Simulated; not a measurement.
# O2H2Na2, a composed functional: a self-consistent calculation at fixed positions

Program: an electronic-structure code (development build), plane waves with its own PAW datasets. The cell is strained, with displaced atoms. It was generated, and needn't be a real material.

## Input

Lengths are in Å, energies in eV and positions fractional. Keys for the starting density, mixing and convergence are left out.

```yaml
crystal:
  lattice:
    - [3.334294, -0.069438, -0.076167]
    - [-0.071514, 3.389853, 0.058922]
    - [1.14123, 0.071303, 5.819071]
  atoms:
    - { symbol: O, position: [0.161263, 0.237938, 0.209874] }
    - { symbol: O, position: [0.812815, 0.745898, 0.758975] }
    - { symbol: H, position: [0.069785, 0.243894, 0.38223] }
    - { symbol: H, position: [0.907852, 0.732259, 0.624947] }
    - { symbol: Na, position: [0.330563, 0.277763, 0.800408] }
    - { symbol: Na, position: [0.71463, 0.755559, 0.182686] }
kpoints:
  mp_grid: { grid: [6, 5, 3], shift: [0.5, 0.0, 0.5] }
magnetization:
  spin_polarized: false
scf:
  occupations: { method: fermi_dirac, width: 0.0783 }
  lower_state_search: "off"
hamiltonian:
  pseudopotentials: { kind: paw }
  xc: { exchange: b88, correlation: vwn5 }
basis:
  ecutwfc: 420
```

## Result

- Free energy: -4188.7431 eV per cell, -698.1238 eV per atom (its zero depends on the PAW datasets)
- Energy extrapolated to zero smearing: -4188.7431 eV per cell
- Valence electrons: 32
- k-points at the start of the run: 45
- Spin: not polarised

Electrons near each atom are the smooth valence density's integral over a sphere (radii in Å: O 0.95, H 0.66, Na 1.40). The spheres may overlap, only waves up to 11 Å⁻¹ are summed, and the values aren't ionic charges.

| Atom | Electrons |
|---|---|
| O 1 | 5.80 |
| O 2 | 6.03 |
| H 3 | 0.97 |
| H 4 | 1.62 |
| Na 5 | 8.42 |
| Na 6 | 8.42 |

Long-wave Fourier components of the smooth valence density, as its integral over the cell times exp(-iG·r), in electrons:

| h k l | d, Å | Re | Im |
|---|---|---|---|
| 0 0 1 | 5.841 | 6.52 | 0.53 |
| 0 1 0 | 3.386 | -0.76 | 0.16 |
| 1 0 0 | 3.284 | 0.60 | 1.19 |
| 1 0 1 | 3.098 | 1.44 | -2.27 |
| 0 1 1 | 2.972 | 2.32 | -1.99 |
| 0 0 2 | 2.921 | -18.5 | -2.75 |
| 0 1 -1 | 2.889 | -2.75 | 1.64 |
| 1 0 -1 | 2.674 | -4.64 | 2.29 |
| 1 -1 0 | 2.415 | 18.8 | -0.26 |
| 1 0 2 | 2.395 | 6.05 | -1.88 |
| 1 -1 1 | 2.317 | 11.6 | 0.70 |
| 1 1 0 | 2.304 | -17.1 | 1.73 |
| 1 1 1 | 2.255 | -12.5 | 0.53 |
| 0 1 2 | 2.248 | 6.99 | -0.58 |

This state isn't known to be the ground state.
